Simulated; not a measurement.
# Ni3Be3As3, r2SCAN +U: a self-consistent calculation at fixed positions

Program: an electronic-structure code (development build), plane waves with its own PAW datasets. The cell is a known structure type with other elements put in, at an estimated volume. It was generated, and needn't be a real material.

## Input

Lengths are in Å, energies in eV and positions fractional. Keys for the starting density, mixing and convergence are left out.

```yaml
crystal:
  lattice:
    - [5.92937695, 0.0, 0.0]
    - [-2.96468898, 5.13499436, 0.0]
    - [0.0, 0.0, 3.55063018]
  atoms:
    - { symbol: Ni, position: [0.2515, 0.0, 0.0] }
    - { symbol: Ni, position: [0.7485, 0.7485, 0.0] }
    - { symbol: Ni, position: [0.0, 0.2515, 0.0] }
    - { symbol: Be, position: [0.5729, 0.0, 0.5] }
    - { symbol: Be, position: [0.4271, 0.4271, 0.5] }
    - { symbol: Be, position: [0.0, 0.5729, 0.5] }
    - { symbol: As, position: [0.0, 0.0, 0.5] }
    - { symbol: As, position: [0.3333, 0.6667, 0.0] }
    - { symbol: As, position: [0.6667, 0.3333, 0.0] }
kpoints:
  mp_grid: { grid: [4, 4, 5], shift: [0.0, 0.0, 0.0] }
magnetization:
  spin_polarized: false
scf:
  occupations: { method: fermi_dirac, width: 0.121 }
  lower_state_search: "off"
hamiltonian:
  pseudopotentials: { kind: paw }
  xc: r2scan
  hubbard: { projectors: atomic, sites: [{ species: Ni, l: d, u_eff: 6.07 }] }
basis:
  ecutwfc: 500
```

## Result

- Free energy: -32402.5424 eV per cell, -3600.2825 eV per atom (its zero depends on the PAW datasets)
- Energy extrapolated to zero smearing: -32402.4854 eV per cell
- Valence electrons: 105
- k-points at the start of the run: 21
- Spin: not polarised

Electrons near each atom are the smooth valence density's integral over a sphere (radii in Å: Ni 1.38, Be 1.31, As 1.40). The spheres may overlap, only waves up to 11 Å⁻¹ are summed, and the values aren't ionic charges.

| Atom | Electrons |
|---|---|
| Ni 1 | 18.32 |
| Ni 2 | 18.31 |
| Ni 3 | 18.32 |
| Be 4 | 1.64 |
| Be 5 | 1.64 |
| Be 6 | 1.64 |
| As 7 | 14.59 |
| As 8 | 14.60 |
| As 9 | 14.60 |

Eigenvalues of the Hubbard occupation matrices (for one spin):

- Ni 1 3d: 0.90 0.91 0.93 0.96 0.96
- Ni 2 3d: 0.90 0.91 0.93 0.96 0.96
- Ni 3 3d: 0.90 0.91 0.93 0.96 0.96

Long-wave Fourier components of the smooth valence density, as its integral over the cell times exp(-iG·r), in electrons:

| h k l | d, Å | Re | Im |
|---|---|---|---|
| 0 1 0 | 5.135 | 15.0 | 0.00 |
| 1 0 0 | 5.135 | 15.0 | 0.00 |
| 1 -1 0 | 5.135 | 14.9 | 0.00 |
| 0 0 1 | 3.551 | 53.2 | 0.00 |
| 1 1 0 | 2.965 | 15.5 | -26.9 |
| 1 -2 0 | 2.965 | 15.5 | -26.9 |
| 2 -1 0 | 2.965 | 15.5 | 26.9 |
| 0 1 1 | 2.921 | -6.11 | 0.00 |
| 0 1 -1 | 2.921 | -6.11 | 0.00 |
| 1 0 1 | 2.921 | -6.11 | 0.00 |
| 1 0 -1 | 2.921 | -6.11 | 0.00 |
| 1 -1 1 | 2.921 | -6.12 | 0.00 |
| 1 -1 -1 | 2.921 | -6.12 | 0.00 |
| 0 2 0 | 2.567 | -12.2 | 0.00 |

This state isn't known to be the ground state.
